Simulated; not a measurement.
# N6Mg6B2, a composed functional: a self-consistent calculation at fixed positions

Program: an electronic-structure code (development build), plane waves with its own PAW datasets. The cell is strained, with displaced atoms. It was generated, and needn't be a real material.

## Input

Lengths are in Å, energies in eV and positions fractional. Keys for the starting density, mixing and convergence are left out.

```yaml
crystal:
  lattice:
    - [1.77023, 2.987529, 0.029191]
    - [-1.733922, 2.966572, 0.028496]
    - [0.003143, 0.150675, 15.198734]
  atoms:
    - { symbol: "N", position: [0.354209, 0.334415, 0.245814] }
    - { symbol: "N", position: [0.656507, 0.655994, 0.748303] }
    - { symbol: "N", position: [0.993306, 0.002378, 0.081221] }
    - { symbol: "N", position: [0.010376, 0.010083, 0.58109] }
    - { symbol: "N", position: [0.018717, 0.980425, 0.413424] }
    - { symbol: "N", position: [0.008, 0.006511, 0.915587] }
    - { symbol: Mg, position: [0.341513, 0.317076, 0.119102] }
    - { symbol: Mg, position: [0.656648, 0.673379, 0.619003] }
    - { symbol: Mg, position: [0.342125, 0.32015, 0.374595] }
    - { symbol: Mg, position: [0.669455, 0.653076, 0.87655] }
    - { symbol: Mg, position: [0.971861, 0.991939, 0.254307] }
    - { symbol: Mg, position: [0.99927, 0.997833, 0.74875] }
    - { symbol: B, position: [0.996636, 0.013064, 0.998654] }
    - { symbol: B, position: [0.973127, 0.029464, 0.50219] }
kpoints:
  mp_grid: { grid: [6, 6, 2], shift: [0.5, 0.5, 0.5] }
magnetization:
  spin_polarized: false
scf:
  occupations: { method: fermi_dirac, width: 0.0294 }
  lower_state_search: "off"
hamiltonian:
  pseudopotentials: { kind: paw }
  xc: { exchange: pbe, correlation: lyp }
basis:
  ecutwfc: 420
```

## Result

- Free energy: -14178.2269 eV per cell, -1012.7305 eV per atom (its zero depends on the PAW datasets)
- Energy extrapolated to zero smearing: -14178.2269 eV per cell
- Valence electrons: 96
- k-points at the start of the run: 36
- Spin: not polarised

Electrons near each atom are the smooth valence density's integral over a sphere (radii in Å: N 1.02, Mg 1.40, B 1.15). The spheres may overlap, only waves up to 11 Å⁻¹ are summed, and the values aren't ionic charges.

| Atom | Electrons |
|---|---|
| N 1 | 5.09 |
| N 2 | 5.08 |
| N 3 | 5.35 |
| N 4 | 5.42 |
| N 5 | 5.22 |
| N 6 | 5.35 |
| Mg 7 | 9.76 |
| Mg 8 | 9.72 |
| Mg 9 | 9.79 |
| Mg 10 | 9.75 |
| Mg 11 | 9.84 |
| Mg 12 | 9.78 |
| B 13 | 5.09 |
| B 14 | 4.93 |

Long-wave Fourier components of the smooth valence density, as its integral over the cell times exp(-iG·r), in electrons:

| h k l | d, Å | Re | Im |
|---|---|---|---|
| 0 0 1 | 15.197 | -0.13 | -0.10 |
| 0 0 2 | 7.598 | -12.2 | 0.30 |
| 0 0 3 | 5.066 | 1.07 | 0.30 |
| 0 0 4 | 3.799 | -11.7 | -2.52 |
| 0 0 5 | 3.039 | -1.20 | 0.79 |
| 1 0 0 | 3.036 | 11.8 | 1.20 |
| 0 1 0 | 3.004 | 13.9 | -0.80 |
| 1 0 1 | 2.983 | -21.2 | 0.79 |
| 1 1 0 | 2.977 | 14.0 | 0.37 |
| 1 0 -1 | 2.971 | 21.5 | -0.49 |
| 0 1 1 | 2.952 | -23.5 | -2.14 |
| 0 1 -1 | 2.941 | 22.1 | 0.08 |
| 1 1 1 | 2.932 | 25.4 | 1.20 |
| 1 1 -1 | 2.910 | -25.6 | -0.55 |

This state isn't known to be the ground state.
